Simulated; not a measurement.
# Cd2Ti3O8, a composed functional: a self-consistent calculation at fixed positions

Program: an electronic-structure code (development build), plane waves with its own PAW datasets. The cell is a crystal's, with a point defect. It was generated, and needn't be a real material.

## Input

Lengths are in Å, energies in eV and positions fractional. Keys for the starting density, mixing and convergence are left out.

```yaml
crystal:
  lattice:
    - [0.147858, 4.444144, 4.620962]
    - [4.416879, 0.177796, 4.591023]
    - [4.551727, 4.549053, 0.042949]
  atoms:
    - { symbol: Cd, position: [0.012723, 0.997285, 0.998268] }
    - { symbol: Cd, position: [0.249483, 0.26006, 0.24087] }
    - { symbol: Ti, position: [0.627348, 0.632267, 0.626912] }
    - { symbol: Ti, position: [0.116809, 0.606103, 0.651221] }
    - { symbol: Ti, position: [0.631506, 0.137485, 0.613823] }
    - { symbol: O, position: [0.396673, 0.382985, 0.399487] }
    - { symbol: O, position: [0.418653, 0.86423, 0.861373] }
    - { symbol: O, position: [0.409093, 0.399757, 0.800696] }
    - { symbol: O, position: [0.842531, 0.443441, 0.873888] }
    - { symbol: O, position: [0.83783, 0.383974, 0.387051] }
    - { symbol: O, position: [0.851474, 0.861431, 0.856589] }
    - { symbol: O, position: [0.399004, 0.814741, 0.402253] }
    - { symbol: O, position: [0.856024, 0.858984, 0.42116] }
kpoints:
  mp_grid: { grid: [4, 4, 4], shift: [0.0, 0.0, 0.0] }
magnetization:
  spin_polarized: false
scf:
  occupations: { method: methfessel_paxton, width: 0.0418 }
  lower_state_search: "off"
hamiltonian:
  pseudopotentials: { kind: paw }
  xc: { exchange: rpbe, correlation: lyp }
basis:
  ecutwfc: 420
```

## Result

- Free energy: -28602.3814 eV per cell, -2200.1832 eV per atom (its zero depends on the PAW datasets)
- Energy extrapolated to zero smearing: -28602.3814 eV per cell
- Valence electrons: 124
- k-points at the start of the run: 36
- Spin: not polarised

Electrons near each atom are the smooth valence density's integral over a sphere (radii in Å: Cd 1.40, Ti 1.40, O 0.95). The spheres may overlap, only waves up to 11 Å⁻¹ are summed, and the values aren't ionic charges.

| Atom | Electrons |
|---|---|
| Cd 1 | 18.75 |
| Cd 2 | 18.70 |
| Ti 3 | 11.10 |
| Ti 4 | 11.15 |
| Ti 5 | 11.28 |
| O 6 | 5.62 |
| O 7 | 5.62 |
| O 8 | 5.75 |
| O 9 | 5.61 |
| O 10 | 5.62 |
| O 11 | 5.61 |
| O 12 | 5.58 |
| O 13 | 5.69 |

Long-wave Fourier components of the smooth valence density, as its integral over the cell times exp(-iG·r), in electrons:

| h k l | d, Å | Re | Im |
|---|---|---|---|
| 1 1 1 | 5.300 | 5.09 | 3.95 |
| 0 0 1 | 5.234 | -7.01 | 9.19 |
| 1 0 0 | 5.063 | 5.17 | -4.99 |
| 0 1 0 | 5.019 | 3.18 | -5.64 |
| 1 1 0 | 4.584 | -0.64 | 8.36 |
| 0 1 1 | 4.404 | -1.42 | -7.50 |
| 1 0 1 | 4.401 | 2.02 | -11.3 |
| 1 1 2 | 3.217 | 37.4 | -2.51 |
| 2 1 1 | 3.200 | 22.1 | -2.95 |
| 1 2 1 | 3.179 | 22.6 | 1.88 |
| 1 0 -1 | 3.172 | 37.1 | -1.93 |
| 0 1 -1 | 3.149 | 37.1 | 2.16 |
| 1 -1 0 | 3.018 | 21.7 | -0.43 |
| 2 2 1 | 2.775 | 23.6 | -26.4 |

This state isn't known to be the ground state.
